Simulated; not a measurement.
# Ga3PPt12, r2SCAN: a self-consistent calculation at fixed positions

Program: an electronic-structure code (development build), plane waves with its own PAW datasets. The cell is a crystal's, with a point defect. It was generated, and needn't be a real material.

## Input

Lengths are in Å, energies in eV and positions fractional. Keys for the starting density, mixing and convergence are left out.

```yaml
crystal:
  lattice:
    - [5.505229, 0.017199, -0.097365]
    - [0.017199, 5.466322, -0.117776]
    - [-0.14031, -0.169723, 8.072749]
  atoms:
    - { symbol: Ga, position: [0.973552, 0.502894, 0.281002] }
    - { symbol: P, position: [0.440816, 0.985496, 0.282385] }
    - { symbol: Ga, position: [0.553792, 0.984106, 0.707961] }
    - { symbol: Ga, position: [0.04107, 0.469331, 0.782056] }
    - { symbol: Pt, position: [0.236547, 0.776926, 0.01895] }
    - { symbol: Pt, position: [0.288325, 0.243334, 0.004165] }
    - { symbol: Pt, position: [0.735832, 0.248441, 0.965014] }
    - { symbol: Pt, position: [0.753949, 0.756147, 0.031571] }
    - { symbol: Pt, position: [0.971667, 0.983644, 0.224134] }
    - { symbol: Pt, position: [0.552178, 0.535347, 0.728876] }
    - { symbol: Pt, position: [0.016463, 0.963589, 0.746897] }
    - { symbol: Pt, position: [0.54256, 0.522092, 0.258218] }
    - { symbol: Pt, position: [0.268613, 0.749077, 0.503355] }
    - { symbol: Pt, position: [0.257526, 0.25564, 0.499032] }
    - { symbol: Pt, position: [0.701641, 0.164806, 0.511485] }
    - { symbol: Pt, position: [0.78486, 0.741153, 0.491637] }
kpoints:
  mp_grid: { grid: [3, 4, 3], shift: [0.0, 0.0, 0.5] }
magnetization:
  spin_polarized: false
scf:
  occupations: { method: cold, width: 0.1692 }
  lower_state_search: "off"
hamiltonian:
  pseudopotentials: { kind: paw }
  xc: r2scan
total_charge: 2
basis:
  ecutwfc: 500
```

## Result

- Free energy: -162610.9883 eV per cell, -10163.1868 eV per atom (its zero depends on the PAW datasets)
- Energy extrapolated to zero smearing: -162610.9863 eV per cell
- Valence electrons: 258
- k-points at the start of the run: 19
- Spin: not polarised

Electrons near each atom are the smooth valence density's integral over a sphere (radii in Å: Ga 1.40, P 1.39, Pt 1.40). The spheres may overlap, only waves up to 11 Å⁻¹ are summed, and the values aren't ionic charges.

| Atom | Electrons |
|---|---|
| Ga 1 | 12.30 |
| P 2 | 4.64 |
| Ga 3 | 12.92 |
| Ga 4 | 12.02 |
| Pt 5 | 17.08 |
| Pt 6 | 17.00 |
| Pt 7 | 17.05 |
| Pt 8 | 17.23 |
| Pt 9 | 17.28 |
| Pt 10 | 17.03 |
| Pt 11 | 17.03 |
| Pt 12 | 17.11 |
| Pt 13 | 17.19 |
| Pt 14 | 17.06 |
| Pt 15 | 17.53 |
| Pt 16 | 17.46 |

Long-wave Fourier components of the smooth valence density, as its integral over the cell times exp(-iG·r), in electrons:

| h k l | d, Å | Re | Im |
|---|---|---|---|
| 0 0 1 | 8.063 | -5.40 | 6.21 |
| 1 0 0 | 5.503 | 2.08 | 11.1 |
| 0 1 0 | 5.463 | 2.64 | 11.9 |
| 1 0 -1 | 4.621 | 7.55 | 6.32 |
| 0 1 -1 | 4.614 | -8.14 | -11.4 |
| 1 0 1 | 4.473 | 8.80 | -8.64 |
| 0 1 1 | 4.436 | 5.82 | 4.66 |
| 0 0 2 | 4.032 | 21.5 | -7.39 |
| 1 1 0 | 3.887 | 12.4 | 8.81 |
| 1 -1 0 | 3.867 | 20.6 | -7.13 |
| 1 1 -1 | 3.579 | 9.25 | -3.87 |
| 1 -1 1 | 3.494 | -4.14 | -19.4 |
| 1 -1 -1 | 3.479 | 8.98 | 4.62 |
| 1 1 1 | 3.429 | 3.85 | -7.86 |

This state isn't known to be the ground state.
